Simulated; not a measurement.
# NaTiS2, a composed functional: a self-consistent calculation at fixed positions

Program: an electronic-structure code (development build), plane waves with its own PAW datasets. The cell is a known structure type with other elements put in, at an estimated volume. It was generated, and needn't be a real material.

## Input

Lengths are in Å, energies in eV and positions fractional. Keys for the starting density, mixing and convergence are left out.

```yaml
crystal:
  lattice:
    - [1.7951043, 3.10920606, 0.0]
    - [-1.7951043, 3.10920606, 0.0]
    - [0.0, -2.07280371, 6.5398402]
  atoms:
    - { symbol: Na, position: [0.5, 0.5, 0.5] }
    - { symbol: Ti, position: [0.0, 0.0, 0.0], spin: 1.0 }
    - { symbol: S, position: [0.2656, 0.2656, 0.7968] }
    - { symbol: S, position: [0.7344, 0.7344, 0.2032] }
kpoints:
  mp_grid: { grid: [6, 6, 3], shift: [0, 0, 0] }
magnetization:
  spin_polarized: true
scf:
  occupations: { method: fermi_dirac, width: 0.0183 }
hamiltonian:
  pseudopotentials: { kind: paw }
  xc: { exchange: pbe, correlation: pbe, exx: { coeff: 0.081 } }
basis:
  ecutwfc: 420
```

## Result

- Free energy: -5796.1254 eV per cell, -1449.0313 eV per atom (its zero depends on the PAW datasets)
- Energy extrapolated to zero smearing: -5796.1252 eV per cell
- Valence electrons: 33
- k-points at the start of the run: 34
- Spin: collinear
- Total spin moment of the cell: about 1.0 μB

Electrons near each atom are the smooth valence density's integral over a sphere (radii in Å: Na 1.40, Ti 1.40, S 1.32). The spheres may overlap, only waves up to 11 Å⁻¹ are summed, and the values aren't ionic charges. The spin moments are the program's own, from other spheres that don't overlap.

| Atom | Electrons | Spin moment, μB |
|---|---|---|
| Na 1 | 8.31 | 0.00 |
| Ti 2 | 10.99 | 0.74 |
| S 3 | 5.49 | -0.02 |
| S 4 | 5.49 | -0.02 |

Long-wave Fourier components of the smooth valence density, as its integral over the cell times exp(-iG·r), in electrons:

| h k l | d, Å | Re | Im |
|---|---|---|---|
| 0 0 1 | 6.540 | 5.27 | 0.00 |
| 0 0 2 | 3.270 | 9.41 | 0.00 |
| 0 1 0 | 3.071 | 0.13 | 0.00 |
| 1 1 -1 | 3.071 | 0.13 | 0.00 |
| 1 0 0 | 3.071 | 0.13 | 0.00 |
| 0 1 -1 | 2.964 | 8.66 | 0.00 |
| 1 0 -1 | 2.964 | 8.66 | 0.00 |
| 1 1 0 | 2.964 | 8.66 | 0.00 |
| 0 1 1 | 2.626 | 16.5 | 0.00 |
| 1 1 -2 | 2.626 | 16.5 | 0.00 |
| 1 0 1 | 2.626 | 16.5 | 0.00 |
| 0 1 -2 | 2.437 | -1.62 | 0.00 |
| 1 1 1 | 2.437 | -1.62 | 0.00 |
| 1 0 -2 | 2.437 | -1.62 | 0.00 |

This state isn't known to be the ground state.
